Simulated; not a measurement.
# ZrRu3B2, HSE06: a self-consistent calculation at fixed positions

Program: an electronic-structure code (development build), plane waves with its own PAW datasets. The cell is a known structure type with other elements put in, then strained and with its atoms displaced. It was generated, and needn't be a real material.

## Input

Lengths are in Å, energies in eV and positions fractional. Keys for the starting density, mixing and convergence are left out.

```yaml
crystal:
  lattice:
    - [2.529462, 4.44681, -0.020884]
    - [-2.576125, 4.473751, -0.018299]
    - [-0.001618, -0.014156, 3.127524]
  atoms:
    - { symbol: Zr, position: [0.036977, 0.969969, 0.991019] }
    - { symbol: Ru, position: [0.549999, 0.453022, 0.509813] }
    - { symbol: Ru, position: [0.552229, 0.976265, 0.443427] }
    - { symbol: Ru, position: [0.010921, 0.50509, 0.472544] }
    - { symbol: B, position: [0.333197, 0.353553, 0.010856] }
    - { symbol: B, position: [0.647966, 0.695745, 0.974898] }
kpoints:
  mp_grid: { grid: [2, 2, 4], shift: [0, 0, 0] }
magnetization:
  spin_polarized: false
scf:
  occupations: { method: fermi_dirac, width: 0.0144 }
hamiltonian:
  pseudopotentials: { kind: paw }
  xc: hse06
basis:
  ecutwfc: 420
```

## Result

The hybrid ran on the mesh above. Its free energy and density were then corrected to a 4×4×6 mesh, by adding the change that a PBE run showed between the two meshes.

- Free energy: -22141.3370 eV per cell, -3690.2228 eV per atom (its zero depends on the PAW datasets)
- Valence electrons: 66
- k-points at the start of the run: 12
- Spin: not polarised

Electrons near each atom are the smooth valence density's integral over a sphere (radii in Å: Zr 1.40, Ru 1.40, B 1.15). The spheres may overlap, only waves up to 11 Å⁻¹ are summed, and the values aren't ionic charges.

| Atom | Electrons |
|---|---|
| Zr 1 | 9.98 |
| Ru 2 | 15.88 |
| Ru 3 | 16.04 |
| Ru 4 | 15.91 |
| B 5 | 3.32 |
| B 6 | 3.45 |

Long-wave Fourier components of the smooth valence density, as its integral over the cell times exp(-iG·r), in electrons:

| h k l | d, Å | Re | Im |
|---|---|---|---|
| 1 1 0 | 4.460 | -5.93 | 3.10 |
| 0 1 0 | 4.451 | -5.90 | 0.52 |
| 1 0 0 | 4.411 | -5.45 | 4.99 |
| 0 0 1 | 3.127 | -20.3 | -4.18 |
| 1 2 0 | 2.581 | -1.39 | -3.01 |
| 1 1 -1 | 2.571 | 10.3 | -7.16 |
| 0 1 -1 | 2.563 | 11.7 | 3.71 |
| 1 0 -1 | 2.558 | 9.92 | -6.63 |
| 2 1 0 | 2.558 | -2.16 | -1.20 |
| 0 1 1 | 2.555 | 12.3 | 0.33 |
| 1 -1 0 | 2.553 | -2.53 | -1.99 |
| 1 1 1 | 2.550 | 12.0 | 2.84 |
| 1 0 1 | 2.545 | 10.9 | -4.58 |
| 2 2 0 | 2.230 | 22.8 | -4.10 |

This state isn't known to be the ground state.
